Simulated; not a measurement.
# K4Au2Sb2, r2SCAN: a self-consistent calculation at fixed positions

Program: an electronic-structure code (development build), plane waves with its own PAW datasets. The cell is a known structure type with other elements put in, at an estimated volume. It was generated, and needn't be a real material.

## Input

Lengths are in Å, energies in eV and positions fractional. Keys for the starting density, mixing and convergence are left out.

```yaml
crystal:
  lattice:
    - [5.21243, 4.138989, 0.0]
    - [5.21243, -4.138989, 0.0]
    - [0.0, 0.0, -6.270893]
  atoms:
    - { symbol: K, position: [0.6822, 0.9744, 0.76] }
    - { symbol: K, position: [0.3178, 0.0256, 0.26] }
    - { symbol: K, position: [0.9744, 0.6822, 0.24] }
    - { symbol: K, position: [0.0256, 0.3178, 0.74] }
    - { symbol: Au, position: [0.5023, 0.5023, 0.0] }
    - { symbol: Au, position: [0.4977, 0.4977, 0.5] }
    - { symbol: Sb, position: [0.237, 0.763, 0.75] }
    - { symbol: Sb, position: [0.763, 0.237, 0.25] }
kpoints:
  mp_grid: { grid: [3, 3, 3], shift: [0.5, 0.5, 0.5] }
magnetization:
  spin_polarized: false
scf:
  occupations: { method: methfessel_paxton, width: 0.2293 }
  lower_state_search: "off"
hamiltonian:
  pseudopotentials: { kind: paw }
  xc: r2scan
basis:
  ecutwfc: 500
```

## Result

- Free energy: -45500.0833 eV per cell, -5687.5104 eV per atom (its zero depends on the PAW datasets)
- Energy extrapolated to zero smearing: -45500.0833 eV per cell
- Valence electrons: 104
- k-points at the start of the run: 8
- Spin: not polarised

Electrons near each atom are the smooth valence density's integral over a sphere (radii in Å: K 1.40, Au 1.40, Sb 1.40). The spheres may overlap, only waves up to 11 Å⁻¹ are summed, and the values aren't ionic charges.

| Atom | Electrons |
|---|---|
| K 1 | 7.83 |
| K 2 | 7.83 |
| K 3 | 7.83 |
| K 4 | 7.83 |
| Au 5 | 17.84 |
| Au 6 | 17.84 |
| Sb 7 | 13.20 |
| Sb 8 | 13.20 |

Long-wave Fourier components of the smooth valence density, as the integral over the cell of the density times exp(-iG·r), in electrons:

| h k l | d, Å | Re | Im |
|---|---|---|---|
| 0 1 0 | 6.483 | -23.2 | 0.00 |
| 1 0 0 | 6.483 | -23.2 | 0.00 |
| 1 1 0 | 5.212 | 41.5 | 0.00 |
| 0 1 1 | 4.507 | -13.4 | 1.33 |
| 0 1 -1 | 4.507 | 13.4 | 1.33 |
| 1 0 1 | 4.507 | 13.4 | 1.33 |
| 1 0 -1 | 4.507 | -13.4 | 1.33 |
| 1 -1 0 | 4.139 | 0.41 | 0.00 |
| 1 1 1 | 4.008 | 0.00 | 0.47 |
| 1 1 -1 | 4.008 | 0.00 | 0.47 |
| 1 -1 1 | 3.454 | -18.3 | 0.00 |
| 1 -1 -1 | 3.454 | 18.3 | 0.00 |
| 0 2 0 | 3.241 | 9.56 | 0.00 |
| 2 0 0 | 3.241 | 9.56 | 0.00 |

This state isn't known to be the ground state.
